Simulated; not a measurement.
# BCeRh3, PBE: a self-consistent calculation at fixed positions

Program: an electronic-structure code (development build), plane waves with its own PAW datasets. The cell is a slab in vacuum. It was generated, and needn't be a real material.

## Input

Lengths are in Å, energies in eV and positions fractional. Keys for the starting density, mixing and convergence are left out.

```yaml
crystal:
  lattice:
    - [4.204992, 0.0, 0.0]
    - [-0.062853, -4.163835, 0.0]
    - [0.0, 0.0, 19.33096344]
  atoms:
    - { symbol: B, position: [0.523966, 0.461149, 0.45076723] }
    - { symbol: Ce, position: [0.982841, 0.99707, 0.54172921] }
    - { symbol: Rh, position: [0.503417, 0.023332, 0.43970907] }
    - { symbol: Rh, position: [0.012658, 0.500604, 0.44345315] }
    - { symbol: Rh, position: [0.499325, 0.482168, 0.56029093] }
kpoints:
  mp_grid: { grid: [4, 4, 1], shift: [0.0, 0.0, 0.0] }
magnetization:
  spin_polarized: false
scf:
  occupations: { method: methfessel_paxton, width: 0.29 }
hamiltonian:
  pseudopotentials: { kind: paw }
  xc: pbe
efield:
  axis: 3
  dipole_correction: true
basis:
  ecutwfc: 420
```

## Result

- Free energy: -25939.4294 eV per cell, -5187.8859 eV per atom (its zero depends on the PAW datasets)
- Energy extrapolated to zero smearing: -25939.4659 eV per cell
- Valence electrons: 66
- k-points at the start of the run: 10
- Spin: not polarised

Electrons near each atom are the smooth valence density's integral over a sphere (radii in Å: B 1.15, Ce 1.40, Rh 1.40). The spheres may overlap, only waves up to 11 Å⁻¹ are summed, and the values aren't ionic charges.

| Atom | Electrons |
|---|---|
| B 1 | 3.39 |
| Ce 2 | 9.43 |
| Rh 3 | 16.45 |
| Rh 4 | 16.36 |
| Rh 5 | 16.23 |

Long-wave Fourier components of the smooth valence density, as its integral over the cell times exp(-iG·r), in electrons:

| h k l | d, Å | Re | Im |
|---|---|---|---|
| 0 0 1 | 19.331 | -61.0 | -3.74 |
| 0 0 2 | 9.665 | 47.4 | 6.80 |
| 0 0 3 | 6.444 | -28.6 | -8.65 |
| 0 0 4 | 4.833 | 8.63 | 9.01 |
| 1 0 0 | 4.205 | -8.31 | 0.26 |
| 0 1 0 | 4.164 | -8.27 | -3.79 |
| 1 0 1 | 4.109 | 7.03 | -2.51 |
| 1 0 -1 | 4.109 | 7.69 | 1.99 |
| 0 1 1 | 4.071 | 7.21 | 0.74 |
| 0 1 -1 | 4.071 | 7.88 | 6.23 |
| 0 0 5 | 3.866 | 8.66 | -7.95 |
| 1 0 2 | 3.856 | -4.17 | 4.34 |
| 1 0 -2 | 3.856 | -5.38 | -3.84 |
| 0 1 2 | 3.824 | -4.91 | 2.18 |

This state isn't known to be the ground state.
